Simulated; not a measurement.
# BaAs2Ni2Cl8, PBE: a self-consistent calculation at fixed positions

Program: an electronic-structure code (development build), plane waves with its own PAW datasets. The cell is disordered. It was generated, and needn't be a real material.

## Input

Lengths are in Å, energies in eV and positions fractional. Keys for the starting density, mixing and convergence are left out.

```yaml
crystal:
  lattice:
    - [6.336558, 1.080843, -0.493688]
    - [0.852474, 8.28107, 0.707435]
    - [0.173725, -0.176092, 6.679673]
  atoms:
    - { symbol: Ba, position: [0.413001, 0.705062, 0.653709] }
    - { symbol: As, position: [0.601764, 0.235094, 0.142378] }
    - { symbol: As, position: [0.909433, 0.678857, 0.418791] }
    - { symbol: Ni, position: [0.890041, 0.804471, 0.903889] }
    - { symbol: Ni, position: [0.070651, 0.202436, 0.025775] }
    - { symbol: Cl, position: [0.334191, 0.104357, 0.398593] }
    - { symbol: Cl, position: [0.944873, 0.332576, 0.408515] }
    - { symbol: Cl, position: [0.44675, 0.097082, 0.800284] }
    - { symbol: Cl, position: [0.007742, 0.055074, 0.650952] }
    - { symbol: Cl, position: [0.173793, 0.506419, 0.1305] }
    - { symbol: Cl, position: [0.540372, 0.859009, 0.169276] }
    - { symbol: Cl, position: [0.735862, 0.536612, 0.093358] }
    - { symbol: Cl, position: [0.701305, 0.303451, 0.740785] }
kpoints:
  mp_grid: { grid: [3, 3, 3], shift: [0.5, 0.0, 0.0] }
magnetization:
  spin_polarized: false
scf:
  occupations: { method: fermi_dirac }
  lower_state_search: "off"
hamiltonian:
  pseudopotentials: { kind: paw }
  xc: pbe
basis:
  ecutwfc: 420
```

## Result

- Free energy: -35973.9626 eV per cell, -2767.2279 eV per atom (its zero depends on the PAW datasets)
- Energy extrapolated to zero smearing: -35973.6721 eV per cell
- Valence electrons: 132
- k-points at the start of the run: 14
- Spin: not polarised

Electrons near each atom are the smooth valence density's integral over a sphere (radii in Å: Ba 1.40, As 1.40, Ni 1.38, Cl 1.28). The spheres may overlap, only waves up to 11 Å⁻¹ are summed, and the values aren't ionic charges.

| Atom | Electrons |
|---|---|
| Ba 1 | 7.27 |
| As 2 | 13.30 |
| As 3 | 13.47 |
| Ni 4 | 16.79 |
| Ni 5 | 16.75 |
| Cl 6 | 6.10 |
| Cl 7 | 6.09 |
| Cl 8 | 6.10 |
| Cl 9 | 6.11 |
| Cl 10 | 6.10 |
| Cl 11 | 6.10 |
| Cl 12 | 6.15 |
| Cl 13 | 6.14 |

Long-wave Fourier components of the smooth valence density, as its integral over the cell times exp(-iG·r), in electrons:

| h k l | d, Å | Re | Im |
|---|---|---|---|
| 0 1 0 | 8.043 | 6.29 | -8.27 |
| 0 0 1 | 6.654 | 22.9 | -7.25 |
| 1 0 0 | 6.208 | 19.7 | 17.3 |
| 1 1 0 | 5.696 | -16.0 | -0.15 |
| 0 1 1 | 5.336 | -4.43 | -1.35 |
| 0 1 -1 | 4.940 | 16.6 | -25.5 |
| 1 0 -1 | 4.716 | 3.58 | 2.59 |
| 1 -1 0 | 4.386 | 7.39 | -15.3 |
| 1 0 1 | 4.380 | 4.17 | 8.14 |
| 1 1 -1 | 4.354 | 1.89 | -9.21 |
| 1 1 1 | 4.301 | -2.16 | 18.3 |
| 0 2 0 | 4.021 | -38.6 | -15.7 |
| 1 2 0 | 3.874 | -24.5 | -18.5 |
| 1 -1 -1 | 3.833 | 14.5 | -4.18 |

This state isn't known to be the ground state.
